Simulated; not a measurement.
# Ni2Bi2As2N10, r2SCAN: a self-consistent calculation at fixed positions

Program: an electronic-structure code (development build), plane waves with its own PAW datasets. The cell is a known structure type with other elements put in, at an estimated volume. It was generated, and needn't be a real material.

## Input

Lengths are in Å, energies in eV and positions fractional. Keys for the starting density, mixing and convergence are left out.

```yaml
crystal:
  lattice:
    - [6.698693, 0.0, 0.0]
    - [-2.459827, 6.35564, 0.0]
    - [-0.4924, -1.886525, 4.846067]
  atoms:
    - { symbol: Ni, position: [0.3634, 0.7345, 0.8307] }
    - { symbol: Ni, position: [0.6366, 0.2655, 0.1693] }
    - { symbol: Bi, position: [0.23608, 0.96812, 0.40945] }
    - { symbol: Bi, position: [0.76392, 0.03188, 0.59055] }
    - { symbol: As, position: [0.1864, 0.3875, 0.1578] }
    - { symbol: As, position: [0.8136, 0.6125, 0.8422] }
    - { symbol: "N", position: [0.501, 0.05, 0.77] }
    - { symbol: "N", position: [0.499, 0.95, 0.23] }
    - { symbol: "N", position: [0.228, 0.628, 0.416] }
    - { symbol: "N", position: [0.772, 0.372, 0.584] }
    - { symbol: "N", position: [0.235, 0.423, 0.864] }
    - { symbol: "N", position: [0.765, 0.577, 0.136] }
    - { symbol: "N", position: [0.917, 0.202, 0.084] }
    - { symbol: "N", position: [0.083, 0.798, 0.916] }
    - { symbol: "N", position: [0.347, 0.275, 0.268] }
    - { symbol: "N", position: [0.653, 0.725, 0.732] }
kpoints:
  mp_grid: { grid: [3, 3, 4], shift: [0.0, 0.5, 0.0] }
magnetization:
  spin_polarized: false
scf:
  occupations: { method: cold, width: 0.0389 }
  lower_state_search: "off"
hamiltonian:
  pseudopotentials: { kind: paw }
  xc: r2scan
basis:
  ecutwfc: 500
```

## Result

- Free energy: -50068.4903 eV per cell, -3129.2806 eV per atom (its zero depends on the PAW datasets)
- Energy extrapolated to zero smearing: -50068.4908 eV per cell
- Valence electrons: 146
- k-points at the start of the run: 19
- Spin: not polarised

Electrons near each atom are the smooth valence density's integral over a sphere (radii in Å: Ni 1.38, Bi 1.40, As 1.40, N 1.02). The spheres may overlap, only waves up to 11 Å⁻¹ are summed, and the values aren't ionic charges.

| Atom | Electrons |
|---|---|
| Ni 1 | 17.77 |
| Ni 2 | 17.77 |
| Bi 3 | 12.86 |
| Bi 4 | 12.86 |
| As 5 | 16.77 |
| As 6 | 16.77 |
| N 7 | 4.79 |
| N 8 | 4.79 |
| N 9 | 4.95 |
| N 10 | 4.95 |
| N 11 | 4.87 |
| N 12 | 4.87 |
| N 13 | 4.87 |
| N 14 | 4.87 |
| N 15 | 4.94 |
| N 16 | 4.94 |

Long-wave Fourier components of the smooth valence density, as its integral over the cell times exp(-iG·r), in electrons:

| h k l | d, Å | Re | Im |
|---|---|---|---|
| 1 0 0 | 6.081 | -13.5 | 0.00 |
| 0 1 0 | 5.923 | -3.65 | 0.00 |
| 1 -1 0 | 5.525 | -23.5 | 0.00 |
| 0 0 1 | 4.846 | 15.8 | 0.00 |
| 0 1 -1 | 4.672 | 15.8 | 0.00 |
| 1 0 -1 | 4.300 | 10.7 | 0.00 |
| 1 -1 1 | 3.904 | -11.7 | 0.00 |
| 1 1 0 | 3.573 | 2.82 | 0.00 |
| 1 1 -1 | 3.533 | -17.5 | 0.00 |
| 1 -1 -1 | 3.429 | 10.6 | 0.00 |
| 1 0 1 | 3.427 | -10.6 | 0.00 |
| 2 -1 0 | 3.313 | 37.6 | 0.00 |
| 1 -2 0 | 3.236 | -10.1 | 0.00 |
| 0 1 1 | 3.221 | -57.3 | 0.00 |

This state isn't known to be the ground state.
